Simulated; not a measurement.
# Te6Rb2Hf2Ag2, PBE: a self-consistent calculation at fixed positions

Program: an electronic-structure code (development build), plane waves with its own PAW datasets. The cell is disordered. It was generated, and needn't be a real material.

## Input

Lengths are in Å, energies in eV and positions fractional. Keys for the starting density, mixing and convergence are left out.

```yaml
crystal:
  lattice:
    - [6.719833, 0.30292, -1.638627]
    - [0.906307, 7.048206, 0.674093]
    - [-0.201355, -0.314211, 8.84058]
  atoms:
    - { symbol: Te, position: [0.935658, 0.259901, 0.284287] }
    - { symbol: Te, position: [0.230934, 0.495468, 0.125934] }
    - { symbol: Rb, position: [0.871744, 0.218937, 0.667566] }
    - { symbol: Rb, position: [0.25149, 0.005837, 0.079563] }
    - { symbol: Te, position: [0.495832, 0.570112, 0.432747] }
    - { symbol: Te, position: [0.231201, 0.925854, 0.467088] }
    - { symbol: Hf, position: [0.603494, 0.453799, 0.966493] }
    - { symbol: Hf, position: [0.758572, 0.883348, 0.364696] }
    - { symbol: Te, position: [0.720873, 0.884437, 0.995034] }
    - { symbol: Te, position: [0.122793, 0.548974, 0.531551] }
    - { symbol: Ag, position: [0.390985, 0.188333, 0.705425] }
    - { symbol: Ag, position: [0.999718, 0.708777, 0.809519] }
kpoints:
  mp_grid: { grid: [3, 3, 2], shift: [0.5, 0.0, 0.0] }
magnetization:
  spin_polarized: false
scf:
  occupations: { method: fermi_dirac }
  lower_state_search: "off"
hamiltonian:
  pseudopotentials: { kind: paw }
  xc: pbe
basis:
  ecutwfc: 420
```

## Result

- Free energy: -95035.2010 eV per cell, -7919.6001 eV per atom (its zero depends on the PAW datasets)
- Energy extrapolated to zero smearing: -95035.0289 eV per cell
- Valence electrons: 204
- k-points at the start of the run: 10
- Spin: not polarised

Electrons near each atom are the smooth valence density's integral over a sphere (radii in Å: Te 1.40, Rb 1.40, Hf 1.40, Ag 1.40). The spheres may overlap, only waves up to 11 Å⁻¹ are summed, and the values aren't ionic charges.

| Atom | Electrons |
|---|---|
| Te 1 | 14.06 |
| Te 2 | 14.03 |
| Rb 3 | 7.49 |
| Rb 4 | 7.49 |
| Te 5 | 14.05 |
| Te 6 | 14.06 |
| Hf 7 | 23.49 |
| Hf 8 | 23.59 |
| Te 9 | 14.01 |
| Te 10 | 14.05 |
| Ag 11 | 17.92 |
| Ag 12 | 17.88 |

Long-wave Fourier components of the smooth valence density, as its integral over the cell times exp(-iG·r), in electrons:

| h k l | d, Å | Re | Im |
|---|---|---|---|
| 0 0 1 | 8.502 | -8.03 | -6.94 |
| 0 1 0 | 7.029 | -12.3 | 13.8 |
| 1 0 0 | 6.594 | 1.29 | 5.84 |
| 1 0 -1 | 6.069 | -25.1 | 22.1 |
| 0 1 1 | 5.700 | -10.1 | -13.1 |
| 1 1 0 | 5.261 | -1.49 | 27.1 |
| 0 1 -1 | 5.174 | -24.4 | -0.02 |
| 1 1 -1 | 4.791 | 21.4 | 13.3 |
| 1 0 1 | 4.636 | -2.18 | 13.4 |
| 1 -1 0 | 4.457 | 20.2 | -0.22 |
| 1 -1 -1 | 4.419 | -40.7 | -7.29 |
| 0 0 2 | 4.251 | 22.8 | 23.9 |
| 1 1 1 | 4.212 | -11.7 | -4.30 |
| 1 0 -2 | 4.118 | 15.4 | 1.49 |

This state isn't known to be the ground state.
